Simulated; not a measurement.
# Ir2FeO6Ag3, r2SCAN: a self-consistent calculation at fixed positions

Program: an electronic-structure code (development build), plane waves with its own PAW datasets. The cell is a known structure type with other elements put in, then strained and with its atoms displaced. It was generated, and needn't be a real material.

## Input

Lengths are in Å, energies in eV and positions fractional. Keys for the starting density, mixing and convergence are left out.

```yaml
crystal:
  lattice:
    - [2.800326, 4.465353, 0.084502]
    - [2.655195, -4.3815, -0.006489]
    - [1.764811, -0.033599, -5.981705]
  atoms:
    - { symbol: Ir, position: [0.335247, 0.670924, 0.993851] }
    - { symbol: Ir, position: [0.661762, 0.332911, 0.992717] }
    - { symbol: Fe, position: [0.001609, 0.999554, 0.99583] }
    - { symbol: O, position: [0.409211, 0.401534, 0.810137] }
    - { symbol: O, position: [0.591545, 0.584963, 0.197544] }
    - { symbol: O, position: [0.726228, 0.065231, 0.832232] }
    - { symbol: O, position: [0.931687, 0.269707, 0.163888] }
    - { symbol: O, position: [0.27082, 0.930972, 0.169306] }
    - { symbol: O, position: [0.07531, 0.733423, 0.82791] }
    - { symbol: Ag, position: [0.816673, 0.164096, 0.503895] }
    - { symbol: Ag, position: [0.175753, 0.838806, 0.496192] }
    - { symbol: Ag, position: [0.502832, 0.500685, 0.50201] }
kpoints:
  mp_grid: { grid: [4, 4, 3], shift: [0.5, 0.5, 0.0] }
magnetization:
  spin_polarized: false
scf:
  occupations: { method: fermi_dirac }
  lower_state_search: "off"
hamiltonian:
  pseudopotentials: { kind: paw }
  xc: r2scan
basis:
  ecutwfc: 500
```

## Result

- Free energy: -54596.0558 eV per cell, -4549.6713 eV per atom (its zero depends on the PAW datasets)
- Energy extrapolated to zero smearing: -54595.9382 eV per cell
- Valence electrons: 143
- k-points at the start of the run: 24
- Spin: not polarised

Electrons near each atom are the smooth valence density's integral over a sphere (radii in Å: Ir 1.40, Fe 1.40, O 0.95, Ag 1.40). The spheres may overlap, only waves up to 11 Å⁻¹ are summed, and the values aren't ionic charges.

| Atom | Electrons |
|---|---|
| Ir 1 | 16.44 |
| Ir 2 | 16.47 |
| Fe 3 | 16.01 |
| O 4 | 5.86 |
| O 5 | 5.81 |
| O 6 | 5.82 |
| O 7 | 5.75 |
| O 8 | 5.79 |
| O 9 | 5.80 |
| Ag 10 | 18.30 |
| Ag 11 | 18.35 |
| Ag 12 | 18.82 |

Long-wave Fourier components of the smooth valence density, as its integral over the cell times exp(-iG·r), in electrons:

| h k l | d, Å | Re | Im |
|---|---|---|---|
| 0 0 1 | 6.005 | 7.61 | 1.82 |
| 1 0 0 | 4.589 | -3.20 | 0.14 |
| 0 1 0 | 4.446 | 1.04 | -0.15 |
| 1 -1 0 | 4.421 | -1.56 | -1.59 |
| 1 0 1 | 4.121 | 2.72 | -1.31 |
| 0 1 1 | 4.066 | 2.05 | -0.14 |
| 1 -1 -1 | 3.595 | 1.23 | 0.61 |
| 1 -1 1 | 3.527 | 0.35 | 0.21 |
| 1 0 -1 | 3.305 | 3.95 | -0.49 |
| 0 1 -1 | 3.225 | 1.29 | -0.23 |
| 0 0 2 | 3.003 | 53.2 | 2.04 |
| 1 0 2 | 2.820 | 1.70 | -0.11 |
| 0 1 2 | 2.819 | 2.23 | -0.13 |
| 1 1 1 | 2.687 | -23.2 | 0.82 |

This state isn't known to be the ground state.
